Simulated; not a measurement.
# Ru2LiO6Ag3, a composed functional: a self-consistent calculation at fixed positions

Program: an electronic-structure code (development build), plane waves with its own PAW datasets. The cell is strained, with displaced atoms. It was generated, and needn't be a real material.

## Input

Lengths are in Å, energies in eV and positions fractional. Keys for the starting density, mixing and convergence are left out.

```yaml
crystal:
  lattice:
    - [2.631733, 4.609402, 0.006116]
    - [2.658701, -4.624999, -0.005605]
    - [1.789097, -0.013427, -6.375128]
  atoms:
    - { symbol: Ru, position: [0.330595, 0.616805, 0.992311] }
    - { symbol: Ru, position: [0.751845, 0.333536, 0.98697] }
    - { symbol: Li, position: [0.97443, 0.97177, 0.031048] }
    - { symbol: O, position: [0.401739, 0.394836, 0.884837] }
    - { symbol: O, position: [0.609872, 0.560431, 0.145246] }
    - { symbol: O, position: [0.678413, 0.086568, 0.790547] }
    - { symbol: O, position: [0.91936, 0.199652, 0.151711] }
    - { symbol: O, position: [0.285486, 0.942681, 0.158988] }
    - { symbol: O, position: [0.086943, 0.686748, 0.862818] }
    - { symbol: Ag, position: [0.844545, 0.190387, 0.540454] }
    - { symbol: Ag, position: [0.121505, 0.780688, 0.480974] }
    - { symbol: Ag, position: [0.484982, 0.469977, 0.46262] }
kpoints:
  mp_grid: { grid: [4, 4, 3], shift: [0.5, 0.5, 0.0] }
magnetization:
  spin_polarized: false
scf:
  occupations: { method: fermi_dirac }
  lower_state_search: "off"
hamiltonian:
  pseudopotentials: { kind: paw }
  xc: { exchange: b88, correlation: lda }
basis:
  ecutwfc: 420
```

## Result

- Free energy: -38528.9256 eV per cell, -3210.7438 eV per atom (its zero depends on the PAW datasets)
- Energy extrapolated to zero smearing: -38528.7966 eV per cell
- Valence electrons: 128
- k-points at the start of the run: 24
- Spin: not polarised

Electrons near each atom are the smooth valence density's integral over a sphere (radii in Å: Ru 1.40, Li 1.40, O 0.95, Ag 1.40). The spheres may overlap, only waves up to 11 Å⁻¹ are summed, and the values aren't ionic charges.

| Atom | Electrons |
|---|---|
| Ru 1 | 16.44 |
| Ru 2 | 16.21 |
| Li 3 | 4.21 |
| O 4 | 5.91 |
| O 5 | 5.74 |
| O 6 | 5.98 |
| O 7 | 5.80 |
| O 8 | 5.62 |
| O 9 | 5.90 |
| Ag 10 | 18.92 |
| Ag 11 | 18.06 |
| Ag 12 | 18.06 |

Long-wave Fourier components of the smooth valence density, as the integral over the cell of the density times exp(-iG·r), in electrons:

| h k l | d, Å | Re | Im |
|---|---|---|---|
| 0 0 1 | 6.375 | -0.74 | -0.90 |
| 1 -1 0 | 4.617 | -15.4 | 2.81 |
| 0 1 0 | 4.470 | -19.6 | -6.36 |
| 1 0 0 | 4.451 | -1.85 | 2.14 |
| 0 1 1 | 4.154 | -3.58 | 0.62 |
| 1 0 1 | 4.133 | -14.3 | 1.84 |
| 1 -1 -1 | 3.744 | -1.74 | 15.8 |
| 1 -1 1 | 3.735 | -13.4 | -4.77 |
| 0 1 -1 | 3.308 | -12.3 | -2.14 |
| 1 0 -1 | 3.304 | -3.41 | -2.81 |
| 0 0 2 | 3.188 | 48.9 | 2.74 |
| 0 1 2 | 2.948 | -27.0 | -14.2 |
| 1 0 2 | 2.939 | 12.4 | -10.4 |
| 1 -2 0 | 2.640 | -36.2 | -0.12 |

This state isn't known to be the ground state.
